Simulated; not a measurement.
# Te8Cd2Al4, RPBE: a self-consistent calculation at fixed positions

Program: an electronic-structure code (development build), plane waves with its own PAW datasets. The cell is a slab in vacuum. It was generated, and needn't be a real material.

## Input

Lengths are in Å, energies in eV and positions fractional. Keys for the starting density, mixing and convergence are left out.

```yaml
crystal:
  lattice:
    - [5.915805, 0.0, 0.0]
    - [2.971252, 6.722984, 0.0]
    - [0.0, 0.0, 27.05893064]
  atoms:
    - { symbol: Te, position: [0.224218, 0.066022, 0.46123564] }
    - { symbol: Te, position: [0.012783, 0.446461, 0.65718405] }
    - { symbol: Te, position: [0.126062, 0.273057, 0.31412919] }
    - { symbol: Te, position: [0.916244, 0.671897, 0.51385564] }
    - { symbol: Te, position: [0.827056, 0.865793, 0.36633236] }
    - { symbol: Te, position: [0.628889, 0.250269, 0.5626605] }
    - { symbol: Te, position: [0.527668, 0.480265, 0.41448181] }
    - { symbol: Te, position: [0.321443, 0.862009, 0.61230168] }
    - { symbol: Cd, position: [0.927371, 0.153391, 0.39113373] }
    - { symbol: Cd, position: [0.725791, 0.563089, 0.5882465] }
    - { symbol: Al, position: [0.211853, 0.575703, 0.33863964] }
    - { symbol: Al, position: [0.00738, 0.950886, 0.53478621] }
    - { symbol: Al, position: [0.315724, 0.363249, 0.48801052] }
    - { symbol: Al, position: [0.14007, 0.756177, 0.68587081] }
kpoints:
  mp_grid: { grid: [4, 3, 1], shift: [0.5, 0.5, 0.0] }
magnetization:
  spin_polarized: false
scf:
  occupations: { method: fermi_dirac }
  lower_state_search: "off"
hamiltonian:
  pseudopotentials: { kind: paw }
  xc: rpbe
efield:
  axis: 3
  dipole_correction: true
basis:
  ecutwfc: 420
```

## Result

- Free energy: -74597.1893 eV per cell, -5328.3707 eV per atom (its zero depends on the PAW datasets)
- Energy extrapolated to zero smearing: -74597.0687 eV per cell
- Valence electrons: 180
- k-points at the start of the run: 6
- Spin: not polarised

Electrons near each atom are the smooth valence density's integral over a sphere (radii in Å: Te 1.40, Cd 1.40, Al 1.40). The spheres may overlap, only waves up to 11 Å⁻¹ are summed, and the values aren't ionic charges.

| Atom | Electrons |
|---|---|
| Te 1 | 14.30 |
| Te 2 | 14.19 |
| Te 3 | 14.12 |
| Te 4 | 14.35 |
| Te 5 | 14.20 |
| Te 6 | 14.26 |
| Te 7 | 14.20 |
| Te 8 | 14.27 |
| Cd 9 | 19.10 |
| Cd 10 | 19.14 |
| Al 11 | 1.98 |
| Al 12 | 2.24 |
| Al 13 | 2.09 |
| Al 14 | 1.77 |

Long-wave Fourier components of the smooth valence density, as the integral over the cell of the density times exp(-iG·r), in electrons:

| h k l | d, Å | Re | Im |
|---|---|---|---|
| 0 0 1 | 27.059 | -138 | -8.85 |
| 0 0 2 | 13.530 | 45.9 | 5.64 |
| 0 0 3 | 9.020 | 28.9 | 6.67 |
| 0 0 4 | 6.765 | -50.0 | -14.7 |
| 0 1 0 | 6.723 | -12.2 | -12.5 |
| 0 1 1 | 6.525 | -12.7 | -14.5 |
| 0 1 -1 | 6.525 | 28.0 | 25.9 |
| 0 1 2 | 6.021 | 24.6 | 34.1 |
| 0 1 -2 | 6.021 | -22.8 | -22.1 |
| 1 1 0 | 5.419 | -1.30 | -28.9 |
| 0 0 5 | 5.412 | 32.8 | 11.6 |
| 1 0 0 | 5.411 | 30.0 | 15.0 |
| 0 1 3 | 5.390 | -17.2 | -29.0 |
| 0 1 -3 | 5.390 | 7.95 | 12.0 |

This state isn't known to be the ground state.
